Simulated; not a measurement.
# Br4Zn8N4Bi, revPBE: a self-consistent calculation at fixed positions

Program: an electronic-structure code (development build), plane waves with its own PAW datasets. The cell is a crystal's, with a point defect. It was generated, and needn't be a real material.

## Input

Lengths are in Å, energies in eV and positions fractional. Keys for the starting density, mixing and convergence are left out.

```yaml
crystal:
  lattice:
    - [6.407126, 0.155918, 0.062037]
    - [0.191702, 7.860584, 0.062516]
    - [0.060761, 0.0498, 6.456402]
  atoms:
    - { symbol: Br, position: [0.416915, 0.371798, 0.366395] }
    - { symbol: Br, position: [0.620972, 0.631224, 0.905945] }
    - { symbol: Br, position: [0.103972, 0.898049, 0.895295] }
    - { symbol: Br, position: [0.955437, 0.140754, 0.374355] }
    - { symbol: Zn, position: [0.639347, 0.69329, 0.362385] }
    - { symbol: Zn, position: [0.374218, 0.274016, 0.847532] }
    - { symbol: Zn, position: [0.874024, 0.18712, 0.849146] }
    - { symbol: Zn, position: [0.137182, 0.82024, 0.364102] }
    - { symbol: Zn, position: [0.475347, 0.959075, 0.634116] }
    - { symbol: Zn, position: [0.530305, 0.013845, 0.179798] }
    - { symbol: Zn, position: [0.005646, 0.450325, 0.150202] }
    - { symbol: Zn, position: [0.957531, 0.545688, 0.691107] }
    - { symbol: "N", position: [0.456423, 0.882483, 0.37017] }
    - { symbol: "N", position: [0.568561, 0.127395, 0.896908] }
    - { symbol: "N", position: [0.055104, 0.373932, 0.855513] }
    - { symbol: "N", position: [0.910443, 0.585383, 0.39668] }
    - { symbol: Bi, position: [0.697283, 0.403594, 0.134294] }
kpoints:
  mp_grid: { grid: [3, 3, 3], shift: [0.0, 0.0, 0.0] }
magnetization:
  spin_polarized: false
scf:
  occupations: { method: gaussian, width: 0.1035 }
  lower_state_search: "off"
hamiltonian:
  pseudopotentials: { kind: paw }
  xc: revpbe
basis:
  ecutwfc: 420
```

## Result

- Free energy: -51672.9243 eV per cell, -3039.5838 eV per atom (its zero depends on the PAW datasets)
- Energy extrapolated to zero smearing: -51672.9092 eV per cell
- Valence electrons: 159
- k-points at the start of the run: 14
- Spin: not polarised

Electrons near each atom are the smooth valence density's integral over a sphere (radii in Å: Br 1.40, Zn 1.40, N 1.02, Bi 1.40). The spheres may overlap, only waves up to 11 Å⁻¹ are summed, and the values aren't ionic charges.

| Atom | Electrons |
|---|---|
| Br 1 | 6.30 |
| Br 2 | 6.36 |
| Br 3 | 6.06 |
| Br 4 | 6.10 |
| Zn 5 | 11.83 |
| Zn 6 | 11.85 |
| Zn 7 | 11.50 |
| Zn 8 | 10.97 |
| Zn 9 | 11.42 |
| Zn 10 | 11.95 |
| Zn 11 | 12.22 |
| Zn 12 | 11.81 |
| N 13 | 5.16 |
| N 14 | 4.92 |
| N 15 | 4.91 |
| N 16 | 4.78 |
| Bi 17 | 13.67 |

Long-wave Fourier components of the smooth valence density, as its integral over the cell times exp(-iG·r), in electrons:

| h k l | d, Å | Re | Im |
|---|---|---|---|
| 0 1 0 | 7.853 | -7.04 | -8.96 |
| 0 0 1 | 6.455 | 7.81 | -9.97 |
| 1 0 0 | 6.401 | -3.32 | 15.7 |
| 1 1 0 | 5.083 | -23.7 | -17.4 |
| 0 1 1 | 5.024 | 7.87 | -25.2 |
| 0 1 -1 | 4.950 | -23.9 | -36.2 |
| 1 -1 0 | 4.848 | -30.7 | -14.1 |
| 1 0 1 | 4.588 | 9.11 | 15.1 |
| 1 0 -1 | 4.503 | -6.56 | 1.42 |
| 1 1 1 | 4.042 | -3.33 | -3.09 |
| 1 1 -1 | 3.947 | 15.1 | 10.9 |
| 0 2 0 | 3.926 | 9.85 | 10.4 |
| 1 -1 1 | 3.885 | -7.63 | 2.08 |
| 1 -1 -1 | 3.867 | 2.71 | -1.10 |

This state isn't known to be the ground state.
